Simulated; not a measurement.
# F6CoSn, r2SCAN +U: a self-consistent calculation at fixed positions

Program: an electronic-structure code (development build), plane waves with its own PAW datasets. The cell is strained, with displaced atoms. It was generated, and needn't be a real material.

## Input

Lengths are in Å, energies in eV and positions fractional. Keys for the starting density, mixing and convergence are left out.

```yaml
crystal:
  lattice:
    - [5.40972, -0.022102, -0.027933]
    - [-2.724001, 4.676507, 0.037173]
    - [-0.012135, -3.086417, 4.737601]
  atoms:
    - { symbol: F, position: [0.424601, 0.254613, 0.243705] }
    - { symbol: F, position: [0.062737, 0.434979, 0.270101] }
    - { symbol: F, position: [0.801388, 0.804553, 0.226467] }
    - { symbol: F, position: [0.615441, 0.785375, 0.76641] }
    - { symbol: F, position: [0.995489, 0.596988, 0.758091] }
    - { symbol: F, position: [0.190861, 0.158156, 0.772174] }
    - { symbol: Co, position: [0.492585, 0.977822, 0.487857] }
    - { symbol: Sn, position: [0.034061, 0.026532, 0.013922] }
kpoints:
  mp_grid: { grid: [4, 5, 4], shift: [0.0, 0.5, 0.0] }
magnetization:
  spin_polarized: true
scf:
  occupations: { method: fermi_dirac }
hamiltonian:
  pseudopotentials: { kind: paw }
  xc: r2scan
  hubbard:
    projectors: all-electron-ortho-atomic
    sites: [{ species: Co, l: d, u_eff: 1.65 }]
basis:
  ecutwfc: 500
```

## Result

- Free energy: -16028.0539 eV per cell, -2003.5067 eV per atom (its zero depends on the PAW datasets)
- Energy extrapolated to zero smearing: -16028.0539 eV per cell
- Valence electrons: 73
- k-points at the start of the run: 42
- Spin: collinear
- Total spin moment of the cell: about 3.0 μB

Electrons near each atom are the smooth valence density's integral over a sphere (radii in Å: F 0.96, Co 1.39, Sn 1.40). The spheres may overlap, only waves up to 11 Å⁻¹ are summed, and the values aren't ionic charges. The spin moments are the program's own, from other spheres that don't overlap.

| Atom | Electrons | Spin moment, μB |
|---|---|---|
| F 1 | 6.77 | 0.01 |
| F 2 | 6.76 | 0.02 |
| F 3 | 6.69 | 0.02 |
| F 4 | 6.71 | 0.01 |
| F 5 | 6.73 | 0.01 |
| F 6 | 6.80 | 0.01 |
| Co 7 | 15.17 | 2.78 |
| Sn 8 | 13.19 | 0.00 |

Eigenvalues of the Hubbard occupation matrices (spin up; spin down):

- Co 7 3d: 1.00 1.00 1.00 1.00 1.00; 0.01 0.05 0.05 1.00 1.00

Long-wave Fourier components of the smooth valence density, as the integral over the cell of the density times exp(-iG·r), in electrons:

| h k l | d, Å | Re | Im |
|---|---|---|---|
| 0 0 1 | 4.753 | -1.53 | -1.93 |
| 1 -1 0 | 4.479 | 5.44 | 0.45 |
| 1 0 0 | 4.427 | 2.05 | -3.62 |
| 0 1 -1 | 4.421 | 5.01 | -4.12 |
| 0 1 0 | 3.921 | 18.7 | 1.94 |
| 1 0 -1 | 3.910 | 20.3 | -2.62 |
| 1 -1 1 | 3.897 | 24.0 | -2.91 |
| 1 -1 -1 | 2.859 | 22.8 | -1.51 |
| 1 0 1 | 2.827 | 20.5 | 1.25 |
| 0 1 -2 | 2.819 | 21.7 | -0.22 |
| 1 -2 1 | 2.706 | 6.14 | 1.12 |
| 2 -1 0 | 2.705 | 6.08 | 0.14 |
| 1 1 -1 | 2.687 | 5.41 | -0.85 |
| 0 1 1 | 2.444 | -8.99 | -0.67 |

This state isn't known to be the ground state.
